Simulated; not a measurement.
# Se8Cu2Al2BaSnAg2, PBE: a self-consistent calculation at fixed positions

Program: an electronic-structure code (development build), plane waves with its own PAW datasets. The cell is a stack of two films. It was generated, and needn't be a real material.

## Input

Lengths are in Å, energies in eV and positions fractional. Keys for the starting density, mixing and convergence are left out.

```yaml
crystal:
  lattice:
    - [6.779097, 0.128861, 0.102787]
    - [-2.149301, 6.222162, 0.092017]
    - [0.152939, 0.199768, 9.770557]
  atoms:
    - { symbol: Se, position: [0.132014, 0.285135, 0.301048] }
    - { symbol: Se, position: [0.609221, 0.276174, 0.118003] }
    - { symbol: Se, position: [0.611557, 0.769806, 0.301209] }
    - { symbol: Se, position: [0.122701, 0.778303, 0.109468] }
    - { symbol: Cu, position: [0.994413, 0.901459, 0.317304] }
    - { symbol: Cu, position: [0.992179, 0.380594, 0.101332] }
    - { symbol: Al, position: [0.509044, 0.416806, 0.311711] }
    - { symbol: Al, position: [0.49621, 0.862964, 0.100835] }
    - { symbol: Ba, position: [0.253122, 0.849422, 0.595715] }
    - { symbol: Sn, position: [0.960818, 0.121816, 0.875942] }
    - { symbol: Ag, position: [0.632393, 0.462561, 0.697721] }
    - { symbol: Ag, position: [0.851054, 0.246602, 0.490869] }
    - { symbol: Se, position: [0.33094, 0.144011, 0.87773] }
    - { symbol: Se, position: [0.761291, 0.925241, 0.659016] }
    - { symbol: Se, position: [0.300704, 0.378364, 0.528111] }
    - { symbol: Se, position: [0.986854, 0.510004, 0.835373] }
kpoints:
  mp_grid: { grid: [3, 3, 2], shift: [0.0, 0.0, 0.0] }
magnetization:
  spin_polarized: false
scf:
  occupations: { method: fermi_dirac }
  lower_state_search: "off"
hamiltonian:
  pseudopotentials: { kind: paw }
  xc: pbe
basis:
  ecutwfc: 420
```

## Result

- Free energy: -85236.7181 eV per cell, -5327.2949 eV per atom (its zero depends on the PAW datasets)
- Energy extrapolated to zero smearing: -85236.6412 eV per cell
- Valence electrons: 234
- k-points at the start of the run: 10
- Spin: not polarised

Electrons near each atom are the smooth valence density's integral over a sphere (radii in Å: Se 1.40, Cu 1.40, Al 1.40, Ba 1.40, Sn 1.40, Ag 1.40). The spheres may overlap, only waves up to 11 Å⁻¹ are summed, and the values aren't ionic charges.

| Atom | Electrons |
|---|---|
| Se 1 | 15.24 |
| Se 2 | 15.10 |
| Se 3 | 15.29 |
| Se 4 | 15.04 |
| Cu 5 | 18.43 |
| Cu 6 | 18.51 |
| Al 7 | 2.46 |
| Al 8 | 2.03 |
| Ba 9 | 7.32 |
| Sn 10 | 12.29 |
| Ag 11 | 17.89 |
| Ag 12 | 18.01 |
| Se 13 | 14.98 |
| Se 14 | 14.99 |
| Se 15 | 15.06 |
| Se 16 | 15.01 |

Long-wave Fourier components of the smooth valence density, as its integral over the cell times exp(-iG·r), in electrons:

| h k l | d, Å | Re | Im |
|---|---|---|---|
| 0 0 1 | 9.761 | -4.55 | -11.0 |
| 1 0 0 | 6.445 | 43.4 | 10.5 |
| 0 1 0 | 6.258 | -6.47 | -38.4 |
| 1 0 1 | 5.485 | 3.02 | -30.0 |
| 1 -1 0 | 5.402 | 8.87 | 6.43 |
| 0 1 1 | 5.366 | 6.05 | -13.5 |
| 1 0 -1 | 5.278 | 25.2 | 4.73 |
| 0 1 -1 | 5.176 | -14.4 | 2.28 |
| 0 0 2 | 4.881 | -18.4 | -8.96 |
| 1 -1 1 | 4.728 | -20.4 | -30.4 |
| 1 -1 -1 | 4.725 | -46.0 | -27.6 |
| 1 0 2 | 3.972 | 18.7 | 3.13 |
| 0 1 2 | 3.925 | 0.64 | -7.87 |
| 1 1 0 | 3.924 | 2.97 | -5.12 |

This state isn't known to be the ground state.
